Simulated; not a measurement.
# N4AgTlBa2, r2SCAN: a self-consistent calculation at fixed positions

Program: an electronic-structure code (development build), plane waves with its own PAW datasets. The cell is a crystal's, with a point defect. It was generated, and needn't be a real material.

## Input

Lengths are in Å, energies in eV and positions fractional. Keys for the starting density, mixing and convergence are left out.

```yaml
crystal:
  lattice:
    - [3.871191, -0.01583, -0.003732]
    - [-0.01583, 3.915767, -0.034315]
    - [-0.009248, -0.085031, 9.815284]
  atoms:
    - { symbol: "N", position: [0.484616, 0.551362, 0.012078] }
    - { symbol: Ag, position: [0.977886, 0.992498, 0.489785] }
    - { symbol: "N", position: [0.975101, 0.52697, 0.51162] }
    - { symbol: Tl, position: [0.024651, 0.9864, 0.012427] }
    - { symbol: "N", position: [0.052801, 0.073622, 0.316031] }
    - { symbol: "N", position: [0.996006, 0.998158, 0.699043] }
    - { symbol: Ba, position: [0.495135, 0.52108, 0.312994] }
    - { symbol: Ba, position: [0.523375, 0.532789, 0.687423] }
kpoints:
  mp_grid: { grid: [5, 5, 2], shift: [0.5, 0.5, 0.0] }
magnetization:
  spin_polarized: false
scf:
  occupations: { method: fermi_dirac }
  lower_state_search: "off"
hamiltonian:
  pseudopotentials: { kind: paw }
  xc: r2scan
total_charge: -1
basis:
  ecutwfc: 500
```

## Result

- Free energy: -32514.0623 eV per cell, -4064.2578 eV per atom (its zero depends on the PAW datasets)
- Energy extrapolated to zero smearing: -32513.9763 eV per cell
- Valence electrons: 73
- k-points at the start of the run: 26
- Spin: not polarised

Electrons near each atom are the smooth valence density's integral over a sphere (radii in Å: N 1.02, Ag 1.40, Tl 1.40, Ba 1.40). The spheres may overlap, only waves up to 11 Å⁻¹ are summed, and the values aren't ionic charges.

| Atom | Electrons |
|---|---|
| N 1 | 4.45 |
| Ag 2 | 19.34 |
| N 3 | 5.01 |
| Tl 4 | 11.17 |
| N 5 | 4.99 |
| N 6 | 4.70 |
| Ba 7 | 7.59 |
| Ba 8 | 7.58 |

Long-wave Fourier components of the smooth valence density, as its integral over the cell times exp(-iG·r), in electrons:

| h k l | d, Å | Re | Im |
|---|---|---|---|
| 0 0 1 | 9.814 | -16.3 | -1.92 |
| 0 0 2 | 4.907 | 18.7 | -0.20 |
| 0 1 0 | 3.915 | 12.9 | 3.35 |
| 1 0 0 | 3.871 | 20.7 | 0.29 |
| 0 1 -1 | 3.659 | -2.89 | 1.70 |
| 0 1 1 | 3.615 | -6.59 | -0.32 |
| 1 0 -1 | 3.604 | -10.7 | -3.34 |
| 1 0 1 | 3.599 | -14.8 | -4.47 |
| 0 0 3 | 3.271 | 8.46 | -5.28 |
| 0 1 -2 | 3.087 | 11.2 | 1.32 |
| 1 0 -2 | 3.042 | 18.1 | 0.51 |
| 1 0 2 | 3.036 | 20.1 | 2.20 |
| 0 1 2 | 3.035 | 14.2 | 4.79 |
| 1 -1 0 | 2.764 | 29.9 | 1.01 |

This state isn't known to be the ground state.
